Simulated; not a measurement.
# Y2Mn2O6, PBE0: a self-consistent calculation at fixed positions

Program: an electronic-structure code (development build), plane waves with its own PAW datasets. The cell matches entry 2300162 of the Crystallography Open Database, at 1.003 times its volume per atom.

## Input

Lengths are in Å, energies in eV and positions fractional. Keys for the starting density, mixing and convergence are left out.

```yaml
crystal:
  lattice:
    - [1.817088, 3.1473, 0.0]
    - [-3.634186, 0.0, 0.0]
    - [0.0, 0.0, 11.366248]
  atoms:
    - { symbol: "Y", position: [0.0, 0.0, 0.0] }
    - { symbol: "Y", position: [0.0, 0.0, 0.5] }
    - { symbol: Mn, position: [0.66667, 0.33334, 0.25] }
    - { symbol: Mn, position: [0.33333, 0.66667, 0.75] }
    - { symbol: O, position: [0.0, 0.0, 0.25] }
    - { symbol: O, position: [0.0, 0.0, 0.75] }
    - { symbol: O, position: [0.66667, 0.33334, 0.08707] }
    - { symbol: O, position: [0.33333, 0.66667, 0.58707] }
    - { symbol: O, position: [0.66667, 0.33334, 0.41293] }
    - { symbol: O, position: [0.33334, 0.66667, 0.91293] }
kpoints:
  mp_grid: { grid: [4, 4, 1], shift: [0, 0, 0] }
magnetization:
  spin_polarized: false
scf:
  occupations: { method: fermi_dirac }
hamiltonian:
  pseudopotentials: { kind: paw }
  xc: pbe0
basis:
  ecutwfc: 420
```

## Result

The hybrid ran on the mesh above. Its free energy and density were then corrected to a 6×6×2 mesh, by adding the change that a PBE run showed between the two meshes.

- Free energy: -18904.2149 eV per cell, -1890.4215 eV per atom (its zero depends on the PAW datasets)
- Valence electrons: 88
- k-points at the start of the run: 4
- Spin: not polarised

Electrons near each atom are the smooth valence density's integral over a sphere (radii in Å: Y 1.40, Mn 1.40, O 0.95). The spheres may overlap, only waves up to 11 Å⁻¹ are summed, and the values aren't ionic charges.

| Atom | Electrons |
|---|---|
| Y 1 | 8.88 |
| Y 2 | 8.88 |
| Mn 3 | 15.00 |
| Mn 4 | 15.00 |
| O 5 | 5.59 |
| O 6 | 5.59 |
| O 7 | 5.80 |
| O 8 | 5.80 |
| O 9 | 5.80 |
| O 10 | 5.80 |

Long-wave Fourier components of the smooth valence density, as its integral over the cell times exp(-iG·r), in electrons:

| h k l | d, Å | Re | Im |
|---|---|---|---|
| 0 0 2 | 5.683 | -10.1 | 0.00 |
| 0 1 0 | 3.147 | 0.32 | 0.00 |
| 1 0 0 | 3.147 | 0.32 | 0.00 |
| 1 -1 0 | 3.147 | 0.32 | 0.00 |
| 0 1 1 | 3.033 | -26.3 | 0.00 |
| 0 1 -1 | 3.033 | 26.3 | 0.00 |
| 1 0 1 | 3.033 | 26.3 | 0.00 |
| 1 0 -1 | 3.033 | -26.3 | 0.00 |
| 1 -1 1 | 3.033 | -26.3 | 0.00 |
| 1 -1 -1 | 3.033 | 26.3 | 0.00 |
| 0 0 4 | 2.842 | 28.0 | 0.00 |
| 0 1 2 | 2.753 | 6.77 | 0.00 |
| 0 1 -2 | 2.753 | 6.77 | 0.00 |
| 1 0 2 | 2.753 | 6.77 | 0.00 |

This state isn't known to be the ground state.
